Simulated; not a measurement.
# Pb4Cs4Cu4, a composed functional: a self-consistent calculation at fixed positions

Program: an electronic-structure code (development build), plane waves with its own PAW datasets. The cell is disordered. It was generated, and needn't be a real material.

## Input

Lengths are in Å, energies in eV and positions fractional. Keys for the starting density, mixing and convergence are left out.

```yaml
crystal:
  lattice:
    - [7.659599, -0.068646, 0.683361]
    - [-2.097297, 6.971742, -0.222291]
    - [-0.144087, -0.489582, 7.024354]
  atoms:
    - { symbol: Pb, position: [0.949878, 0.829121, 0.725316] }
    - { symbol: Pb, position: [0.915288, 0.286279, 0.763763] }
    - { symbol: Pb, position: [0.785068, 0.708521, 0.058034] }
    - { symbol: Pb, position: [0.668404, 0.821393, 0.425803] }
    - { symbol: Cs, position: [0.14978, 0.144071, 0.060789] }
    - { symbol: Cs, position: [0.622138, 0.075413, 0.076472] }
    - { symbol: Cs, position: [0.901453, 0.493008, 0.385474] }
    - { symbol: Cs, position: [0.223269, 0.653677, 0.944039] }
    - { symbol: Cu, position: [0.527786, 0.42435, 0.889198] }
    - { symbol: Cu, position: [0.995712, 0.07697, 0.473868] }
    - { symbol: Cu, position: [0.394328, 0.517302, 0.309035] }
    - { symbol: Cu, position: [0.278737, 0.312225, 0.63802] }
kpoints:
  mp_grid: { grid: [3, 3, 3], shift: [0.5, 0.0, 0.0] }
magnetization:
  spin_polarized: false
scf:
  occupations: { method: methfessel_paxton, width: 0.0235 }
  lower_state_search: "off"
hamiltonian:
  pseudopotentials: { kind: paw }
  xc: { exchange: { slater: 0.63, rpw86: 0.37 }, correlation: pbe }
basis:
  ecutwfc: 420
```

## Result

- Free energy: -95205.3577 eV per cell, -7933.7798 eV per atom (its zero depends on the PAW datasets)
- Energy extrapolated to zero smearing: -95205.3579 eV per cell
- Valence electrons: 168
- k-points at the start of the run: 14
- Spin: not polarised

Electrons near each atom are the smooth valence density's integral over a sphere (radii in Å: Pb 1.40, Cs 1.40, Cu 1.40). The spheres may overlap, only waves up to 11 Å⁻¹ are summed, and the values aren't ionic charges.

| Atom | Electrons |
|---|---|
| Pb 1 | 12.25 |
| Pb 2 | 12.13 |
| Pb 3 | 12.26 |
| Pb 4 | 12.16 |
| Cs 5 | 6.74 |
| Cs 6 | 6.73 |
| Cs 7 | 6.73 |
| Cs 8 | 6.73 |
| Cu 9 | 18.28 |
| Cu 10 | 18.52 |
| Cu 11 | 18.20 |
| Cu 12 | 18.25 |

Long-wave Fourier components of the smooth valence density, as its integral over the cell times exp(-iG·r), in electrons:

| h k l | d, Å | Re | Im |
|---|---|---|---|
| 1 0 0 | 7.334 | 8.03 | 4.01 |
| 0 0 1 | 7.007 | -8.32 | 11.9 |
| 0 1 0 | 6.934 | -20.1 | -12.9 |
| 1 -1 0 | 5.993 | 65.9 | 19.4 |
| 1 0 1 | 5.181 | -15.2 | 25.2 |
| 0 1 -1 | 5.122 | -37.3 | 8.99 |
| 1 0 -1 | 4.959 | -24.5 | -6.17 |
| 1 -1 1 | 4.797 | -2.56 | -24.1 |
| 0 1 1 | 4.755 | 6.83 | 7.36 |
| 1 1 0 | 4.431 | 12.1 | 15.1 |
| 1 -1 -1 | 4.345 | -33.7 | -30.5 |
| 1 1 -1 | 3.780 | 10.1 | 3.81 |
| 2 -1 0 | 3.725 | 1.51 | -12.6 |
| 1 1 1 | 3.710 | -1.86 | 5.16 |

This state isn't known to be the ground state.
